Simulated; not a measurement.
# Ge2Zn2P4, a composed functional: a self-consistent calculation at fixed positions

Program: an electronic-structure code (development build), plane waves with its own PAW datasets. The cell is a crystal's, with a point defect. It was generated, and needn't be a real material.

## Input

Lengths are in Å, energies in eV and positions fractional. Keys for the starting density, mixing and convergence are left out.

```yaml
crystal:
  lattice:
    - [-0.007471, 5.523911, -0.007204]
    - [5.315097, -0.007471, -0.02074]
    - [2.674249, 2.765319, -5.435052]
  atoms:
    - { symbol: Ge, position: [0.550927, 0.532696, 0.974736] }
    - { symbol: Zn, position: [0.227519, 0.787852, 0.523779] }
    - { symbol: Zn, position: [0.088766, 0.005968, 0.991069] }
    - { symbol: Ge, position: [0.786083, 0.326323, 0.46055] }
    - { symbol: P, position: [0.364018, 0.361596, 0.715913] }
    - { symbol: P, position: [0.665211, 0.151025, 0.239058] }
    - { symbol: P, position: [0.874054, 0.846573, 0.783404] }
    - { symbol: P, position: [0.102262, 0.658901, 0.248085] }
kpoints:
  mp_grid: { grid: [4, 4, 4], shift: [0.5, 0.0, 0.5] }
magnetization:
  spin_polarized: false
scf:
  occupations: { method: gaussian, width: 0.0303 }
  lower_state_search: "off"
hamiltonian:
  pseudopotentials: { kind: paw }
  xc: { exchange: { b88: 0.25, rpw86: 0.75 }, correlation: pbe }
basis:
  ecutwfc: 420
```

## Result

- Free energy: -18391.2279 eV per cell, -2298.9035 eV per atom (its zero depends on the PAW datasets)
- Energy extrapolated to zero smearing: -18391.2279 eV per cell
- Valence electrons: 72
- k-points at the start of the run: 32
- Spin: not polarised

Electrons near each atom are the smooth valence density's integral over a sphere (radii in Å: Ge 1.40, Zn 1.40, P 1.39). The spheres may overlap, only waves up to 11 Å⁻¹ are summed, and the values aren't ionic charges.

| Atom | Electrons |
|---|---|
| Ge 1 | 13.23 |
| Zn 2 | 11.56 |
| Zn 3 | 12.11 |
| Ge 4 | 13.39 |
| P 5 | 4.81 |
| P 6 | 4.56 |
| P 7 | 5.04 |
| P 8 | 5.23 |

Long-wave Fourier components of the smooth valence density, as its integral over the cell times exp(-iG·r), in electrons:

| h k l | d, Å | Re | Im |
|---|---|---|---|
| 0 0 1 | 5.421 | 0.61 | 0.94 |
| 1 0 1 | 4.927 | -0.41 | -4.20 |
| 1 0 0 | 4.917 | 2.77 | 0.41 |
| 0 1 1 | 4.787 | -1.80 | 3.31 |
| 0 1 0 | 4.758 | -4.43 | 1.83 |
| 1 -1 0 | 3.835 | -0.18 | -13.4 |
| 1 1 1 | 3.825 | -0.68 | -3.62 |
| 1 -1 -1 | 3.136 | 34.1 | -10.8 |
| 1 1 2 | 3.136 | 34.9 | -19.0 |
| 1 -1 1 | 3.126 | 34.3 | 10.9 |
| 1 1 0 | 3.114 | 31.9 | -9.18 |
| 1 0 2 | 3.028 | -7.49 | -1.99 |
| 1 0 -1 | 3.021 | -8.49 | 0.27 |
| 0 1 2 | 2.999 | 2.08 | -2.26 |

This state isn't known to be the ground state.
